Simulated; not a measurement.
# O8InF2Rb, r2SCAN with spin-orbit coupling: a self-consistent calculation at fixed positions

Program: an electronic-structure code (development build), plane waves with its own PAW datasets. The cell is a known structure type with other elements put in, at an estimated volume. It was generated, and needn't be a real material.

## Input

Lengths are in Å, energies in eV and positions fractional. Keys for the starting density, mixing and convergence are left out.

```yaml
crystal:
  lattice:
    - [5.700888, 0.0, 0.0]
    - [-2.850444, 4.937116, 0.0]
    - [0.0, 0.0, 7.417012]
  atoms:
    - { symbol: O, position: [0.3333, 0.6667, 0.5] }
    - { symbol: O, position: [0.6667, 0.3333, 0.5] }
    - { symbol: In, position: [0.0, 0.0, 0.0] }
    - { symbol: F, position: [0.3333, 0.6667, 0.244] }
    - { symbol: F, position: [0.6667, 0.3333, 0.756] }
    - { symbol: O, position: [0.16, 0.84, 0.19] }
    - { symbol: O, position: [0.16, 0.32, 0.19] }
    - { symbol: O, position: [0.68, 0.84, 0.19] }
    - { symbol: O, position: [0.84, 0.16, 0.81] }
    - { symbol: O, position: [0.32, 0.16, 0.81] }
    - { symbol: O, position: [0.84, 0.68, 0.81] }
    - { symbol: Rb, position: [0.0, 0.0, 0.5] }
kpoints:
  mp_grid: { grid: [4, 4, 3], shift: [0.0, 0.0, 0.5] }
magnetization:
  noncollinear: true
  spin_orbit: true
scf:
  occupations: { method: gaussian, width: 0.0565 }
hamiltonian:
  pseudopotentials: { kind: paw_fr }
  xc: r2scan
basis:
  ecutwfc: 500
```

## Result

- Free energy: -15001.8474 eV per cell, -1250.1539 eV per atom (its zero depends on the PAW datasets)
- Energy extrapolated to zero smearing: -15001.8262 eV per cell
- Valence electrons: 84
- k-points at the start of the run: 17
- Spin: spinor wavefunctions, with every site's spin moment under 0.01 μB

Electrons near each atom are the smooth valence density's integral over a sphere (radii in Å: O 0.95, In 1.40, F 0.96, Rb 1.40). The spheres may overlap, only waves up to 11 Å⁻¹ are summed, and the values aren't ionic charges.

| Atom | Electrons |
|---|---|
| O 1 | 5.11 |
| O 2 | 5.11 |
| In 3 | 11.68 |
| F 4 | 6.41 |
| F 5 | 6.41 |
| O 6 | 5.34 |
| O 7 | 5.34 |
| O 8 | 5.34 |
| O 9 | 5.34 |
| O 10 | 5.34 |
| O 11 | 5.34 |
| Rb 12 | 7.51 |

Long-wave Fourier components of the smooth valence density, as its integral over the cell times exp(-iG·r), in electrons:

| h k l | d, Å | Re | Im |
|---|---|---|---|
| 0 0 1 | 7.417 | 5.45 | 0.00 |
| 1 0 0 | 4.937 | 12.0 | 0.00 |
| 0 1 0 | 4.937 | 12.0 | 0.00 |
| 1 -1 0 | 4.937 | 12.0 | 0.00 |
| 1 0 1 | 4.110 | -6.82 | 0.00 |
| 1 0 -1 | 4.110 | 28.0 | 0.00 |
| 0 1 1 | 4.110 | 28.0 | 0.00 |
| 0 1 -1 | 4.110 | -6.82 | 0.00 |
| 1 -1 1 | 4.110 | 28.0 | 0.00 |
| 1 -1 -1 | 4.110 | -6.81 | 0.00 |
| 0 0 2 | 3.708 | -8.76 | 0.00 |
| 0 1 2 | 2.965 | 13.4 | 0.00 |
| 0 1 -2 | 2.965 | 3.07 | 0.00 |
| 1 0 2 | 2.965 | 3.07 | 0.00 |

This state isn't known to be the ground state.
